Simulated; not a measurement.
# NaCrSe2, r2SCAN: a self-consistent calculation at fixed positions

Program: an electronic-structure code (development build), plane waves with its own PAW datasets. The cell is a known structure type with other elements put in, at an estimated volume. It was generated, and needn't be a real material.

## Input

Lengths are in Å, energies in eV and positions fractional. Keys for the starting density, mixing and convergence are left out.

```yaml
crystal:
  lattice:
    - [1.832948, 3.174759, 0.0]
    - [-1.832948, 3.174759, 0.0]
    - [0.0, -2.116502, 6.701142]
  atoms:
    - { symbol: Na, position: [0.5, 0.5, 0.5] }
    - { symbol: Cr, position: [0.0, 0.0, 0.0] }
    - { symbol: Se, position: [0.2662, 0.2662, 0.7986] }
    - { symbol: Se, position: [0.7338, 0.7338, 0.2014] }
kpoints:
  mp_grid: { grid: [6, 6, 3], shift: [0.0, 0.0, 0.0] }
magnetization:
  spin_polarized: false
scf:
  occupations: { method: tetrahedron }
  lower_state_search: "off"
hamiltonian:
  pseudopotentials: { kind: paw }
  xc: r2scan
basis:
  ecutwfc: 500
```

## Result

- Free energy: -15829.6082 eV per cell, -3957.4021 eV per atom (its zero depends on the PAW datasets)
- Valence electrons: 55
- k-points at the start of the run: 34
- Spin: not polarised

Electrons near each atom are the smooth valence density's integral over a sphere (radii in Å: Na 1.40, Cr 1.40, Se 1.40). The spheres may overlap, only waves up to 11 Å⁻¹ are summed, and the values aren't ionic charges.

| Atom | Electrons |
|---|---|
| Na 1 | 8.28 |
| Cr 2 | 13.37 |
| Se 3 | 15.17 |
| Se 4 | 15.17 |

Long-wave Fourier components of the smooth valence density, as its integral over the cell times exp(-iG·r), in electrons:

| h k l | d, Å | Re | Im |
|---|---|---|---|
| 0 0 1 | 6.701 | 13.3 | 0.00 |
| 0 0 2 | 3.351 | -2.30 | 0.00 |
| 1 0 0 | 3.136 | 0.60 | 0.00 |
| 0 1 0 | 3.136 | 0.60 | 0.00 |
| 1 1 -1 | 3.136 | 0.61 | 0.00 |
| 1 0 -1 | 3.027 | -5.46 | 0.00 |
| 0 1 -1 | 3.027 | -5.46 | 0.00 |
| 1 1 0 | 3.027 | -5.46 | 0.00 |
| 1 0 1 | 2.684 | 33.5 | 0.00 |
| 0 1 1 | 2.684 | 33.5 | 0.00 |
| 1 1 -2 | 2.684 | 33.5 | 0.00 |
| 0 1 -2 | 2.492 | -7.22 | 0.00 |
| 1 0 -2 | 2.492 | -7.22 | 0.00 |
| 1 1 1 | 2.492 | -7.24 | 0.00 |

This state isn't known to be the ground state.
